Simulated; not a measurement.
# InKRb2F6, BLYP: a self-consistent calculation at fixed positions

Program: an electronic-structure code (development build), plane waves with its own PAW datasets. The cell matches entry 1529482 of the Crystallography Open Database, at 1.032 times its volume per atom.

## Input

Lengths are in Å, energies in eV and positions fractional. Keys for the starting density, mixing and convergence are left out.

```yaml
crystal:
  lattice:
    - [0.0, 4.594087, 4.594087]
    - [4.594087, 0.0, 4.594087]
    - [4.594087, 4.594087, 0.0]
  atoms:
    - { symbol: In, position: [0.0, 0.0, 0.0] }
    - { symbol: K, position: [0.5, 0.5, 0.5] }
    - { symbol: Rb, position: [0.25, 0.25, 0.25] }
    - { symbol: Rb, position: [0.75, 0.75, 0.75] }
    - { symbol: F, position: [0.228, 0.228, 0.772] }
    - { symbol: F, position: [0.772, 0.772, 0.228] }
    - { symbol: F, position: [0.772, 0.228, 0.228] }
    - { symbol: F, position: [0.228, 0.772, 0.772] }
    - { symbol: F, position: [0.228, 0.772, 0.228] }
    - { symbol: F, position: [0.772, 0.228, 0.772] }
kpoints:
  mp_grid: { grid: [4, 4, 4], shift: [0.0, 0.0, 0.0] }
magnetization:
  spin_polarized: false
scf:
  occupations: { method: fermi_dirac }
  lower_state_search: "off"
hamiltonian:
  pseudopotentials: { kind: paw }
  xc: blyp
basis:
  ecutwfc: 420
```

## Result

- Free energy: -18592.5859 eV per cell, -1859.2586 eV per atom (its zero depends on the PAW datasets)
- Energy extrapolated to zero smearing: -18592.5859 eV per cell
- Valence electrons: 82
- k-points at the start of the run: 8
- Spin: not polarised

Electrons near each atom are the smooth valence density's integral over a sphere (radii in Å: In 1.40, K 1.40, Rb 1.40, F 0.96). The spheres may overlap, only waves up to 11 Å⁻¹ are summed, and the values aren't ionic charges.

| Atom | Electrons |
|---|---|
| In 1 | 11.66 |
| K 2 | 7.94 |
| Rb 3 | 7.42 |
| Rb 4 | 7.42 |
| F 5 | 6.70 |
| F 6 | 6.70 |
| F 7 | 6.70 |
| F 8 | 6.70 |
| F 9 | 6.70 |
| F 10 | 6.70 |

Long-wave Fourier components of the smooth valence density, as its integral over the cell times exp(-iG·r), in electrons:

| h k l | d, Å | Re | Im |
|---|---|---|---|
| 0 0 1 | 5.305 | 8.62 | 0.00 |
| 0 1 0 | 5.305 | 8.62 | 0.00 |
| 1 0 0 | 5.305 | 8.62 | 0.00 |
| 1 1 1 | 5.305 | 8.62 | 0.00 |
| 0 1 1 | 4.594 | 17.6 | 0.00 |
| 1 0 1 | 4.594 | 17.6 | 0.00 |
| 1 1 0 | 4.594 | 17.6 | 0.00 |
| 0 1 -1 | 3.248 | 11.9 | 0.00 |
| 1 0 -1 | 3.248 | 11.9 | 0.00 |
| 1 1 2 | 3.248 | 11.9 | 0.00 |
| 1 2 1 | 3.248 | 11.9 | 0.00 |
| 1 -1 0 | 3.248 | 11.9 | 0.00 |
| 2 1 1 | 3.248 | 11.9 | 0.00 |
| 0 1 2 | 2.770 | 0.94 | 0.00 |

This state isn't known to be the ground state.
